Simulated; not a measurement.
# Ag8S8, r2SCAN: a self-consistent calculation at fixed positions

Program: an electronic-structure code (development build), plane waves with its own PAW datasets. The cell is a known structure type with other elements put in, then strained and with its atoms displaced. It was generated, and needn't be a real material.

## Input

Lengths are in Å, energies in eV and positions fractional. Keys for the starting density, mixing and convergence are left out.

```yaml
crystal:
  lattice:
    - [13.283019, 0.009409, -0.020547]
    - [0.002793, 3.891746, -0.003624]
    - [-0.009661, -0.005741, 6.182367]
  atoms:
    - { symbol: Ag, position: [0.140404, 0.244278, 0.502288] }
    - { symbol: Ag, position: [0.367647, 0.752451, 0.000962] }
    - { symbol: Ag, position: [0.642333, 0.254319, 0.002909] }
    - { symbol: Ag, position: [0.867375, 0.746893, 0.508817] }
    - { symbol: Ag, position: [0.448466, 0.241797, 0.381512] }
    - { symbol: Ag, position: [0.05178, 0.771527, 0.886893] }
    - { symbol: Ag, position: [0.937577, 0.246317, 0.108046] }
    - { symbol: Ag, position: [0.548274, 0.752077, 0.602708] }
    - { symbol: S, position: [0.292679, 0.239984, 0.24459] }
    - { symbol: S, position: [0.205863, 0.755149, 0.721335] }
    - { symbol: S, position: [0.79599, 0.238781, 0.274826] }
    - { symbol: S, position: [0.710939, 0.759853, 0.772297] }
    - { symbol: S, position: [0.46204, 0.238134, 0.75549] }
    - { symbol: S, position: [0.036773, 0.715934, 0.254637] }
    - { symbol: S, position: [0.95627, 0.244067, 0.750094] }
    - { symbol: S, position: [0.534804, 0.770202, 0.235651] }
kpoints:
  mp_grid: { grid: [2, 5, 3], shift: [0.0, 0.5, 0.0] }
magnetization:
  spin_polarized: false
scf:
  occupations: { method: fermi_dirac, width: 0.1341 }
  lower_state_search: "off"
hamiltonian:
  pseudopotentials: { kind: paw }
  xc: r2scan
basis:
  ecutwfc: 500
```

## Result

- Free energy: -68073.5560 eV per cell, -4254.5972 eV per atom (its zero depends on the PAW datasets)
- Energy extrapolated to zero smearing: -68073.1718 eV per cell
- Valence electrons: 200
- k-points at the start of the run: 16
- Spin: not polarised

Electrons near each atom are the smooth valence density's integral over a sphere (radii in Å: Ag 1.40, S 1.32). The spheres may overlap, only waves up to 11 Å⁻¹ are summed, and the values aren't ionic charges.

| Atom | Electrons |
|---|---|
| Ag 1 | 17.98 |
| Ag 2 | 17.92 |
| Ag 3 | 17.93 |
| Ag 4 | 17.96 |
| Ag 5 | 18.51 |
| Ag 6 | 18.42 |
| Ag 7 | 18.57 |
| Ag 8 | 18.40 |
| S 9 | 5.30 |
| S 10 | 5.30 |
| S 11 | 5.40 |
| S 12 | 5.23 |
| S 13 | 5.41 |
| S 14 | 5.39 |
| S 15 | 5.48 |
| S 16 | 5.47 |

Long-wave Fourier components of the smooth valence density, as its integral over the cell times exp(-iG·r), in electrons:

| h k l | d, Å | Re | Im |
|---|---|---|---|
| 1 0 0 | 13.283 | -0.20 | 1.11 |
| 2 0 0 | 6.641 | 43.9 | 3.74 |
| 0 0 1 | 6.182 | -0.27 | -0.13 |
| 1 0 -1 | 5.612 | 3.34 | -0.04 |
| 1 0 1 | 5.598 | 3.65 | 5.53 |
| 2 0 -1 | 4.532 | -25.6 | 1.43 |
| 2 0 1 | 4.518 | 23.9 | 1.56 |
| 3 0 0 | 4.428 | -4.24 | 0.45 |
| 0 1 0 | 3.892 | 4.27 | -0.15 |
| 1 1 0 | 3.736 | 1.59 | -1.41 |
| 1 -1 0 | 3.733 | -1.20 | -1.35 |
| 3 0 -1 | 3.605 | 70.3 | -3.76 |
| 3 0 1 | 3.594 | 72.1 | -2.66 |
| 2 1 0 | 3.360 | -6.09 | 4.07 |

This state isn't known to be the ground state.
